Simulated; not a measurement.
# Sb4C2, r2SCAN: a self-consistent calculation at fixed positions

Program: an electronic-structure code (development build), plane waves with its own PAW datasets. The cell is a known structure type with other elements put in, at an estimated volume. It was generated, and needn't be a real material.

## Input

Lengths are in Å, energies in eV and positions fractional. Keys for the starting density, mixing and convergence are left out.

```yaml
crystal:
  lattice:
    - [6.098941, 0.0, 0.0]
    - [0.0, 5.516429, 0.0]
    - [0.0, 0.0, 3.66169]
  atoms:
    - { symbol: Sb, position: [0.65875, 0.25295, 0.0] }
    - { symbol: Sb, position: [0.34125, 0.74705, 0.0] }
    - { symbol: Sb, position: [0.15875, 0.24705, 0.5] }
    - { symbol: Sb, position: [0.84125, 0.75295, 0.5] }
    - { symbol: C, position: [0.0, 0.0, 0.0] }
    - { symbol: C, position: [0.5, 0.5, 0.5] }
kpoints:
  mp_grid: { grid: [3, 3, 5], shift: [0.0, 0.0, 0.0] }
magnetization:
  spin_polarized: false
scf:
  occupations: { method: tetrahedron }
  lower_state_search: "off"
hamiltonian:
  pseudopotentials: { kind: paw }
  xc: r2scan
basis:
  ecutwfc: 500
```

## Result

- Free energy: -26491.1946 eV per cell, -4415.1991 eV per atom (its zero depends on the PAW datasets)
- Valence electrons: 68
- k-points at the start of the run: 12
- Spin: not polarised

Electrons near each atom are the smooth valence density's integral over a sphere (radii in Å: Sb 1.40, C 1.06). The spheres may overlap, only waves up to 11 Å⁻¹ are summed, and the values aren't ionic charges.

| Atom | Electrons |
|---|---|
| Sb 1 | 12.96 |
| Sb 2 | 12.96 |
| Sb 3 | 12.96 |
| Sb 4 | 12.96 |
| C 5 | 3.48 |
| C 6 | 3.48 |

Long-wave Fourier components of the smooth valence density, as its integral over the cell times exp(-iG·r), in electrons:

| h k l | d, Å | Re | Im |
|---|---|---|---|
| 1 1 0 | 4.091 | 6.35 | 0.00 |
| 1 -1 0 | 4.091 | 6.35 | 0.00 |
| 1 0 1 | 3.139 | -14.9 | 0.00 |
| 1 0 -1 | 3.139 | -14.9 | 0.00 |
| 0 1 1 | 3.051 | 4.15 | 0.00 |
| 0 1 -1 | 3.051 | 4.15 | 0.00 |
| 2 0 0 | 3.050 | -9.85 | 0.00 |
| 0 2 0 | 2.758 | -28.5 | 0.00 |
| 1 1 1 | 2.728 | 27.4 | 0.00 |
| 1 1 -1 | 2.728 | 27.4 | 0.00 |
| 1 -1 1 | 2.728 | -27.4 | 0.00 |
| 1 -1 -1 | 2.728 | -27.4 | 0.00 |
| 2 1 0 | 2.669 | -29.0 | 0.00 |
| 2 -1 0 | 2.669 | 29.0 | 0.00 |

This state isn't known to be the ground state.
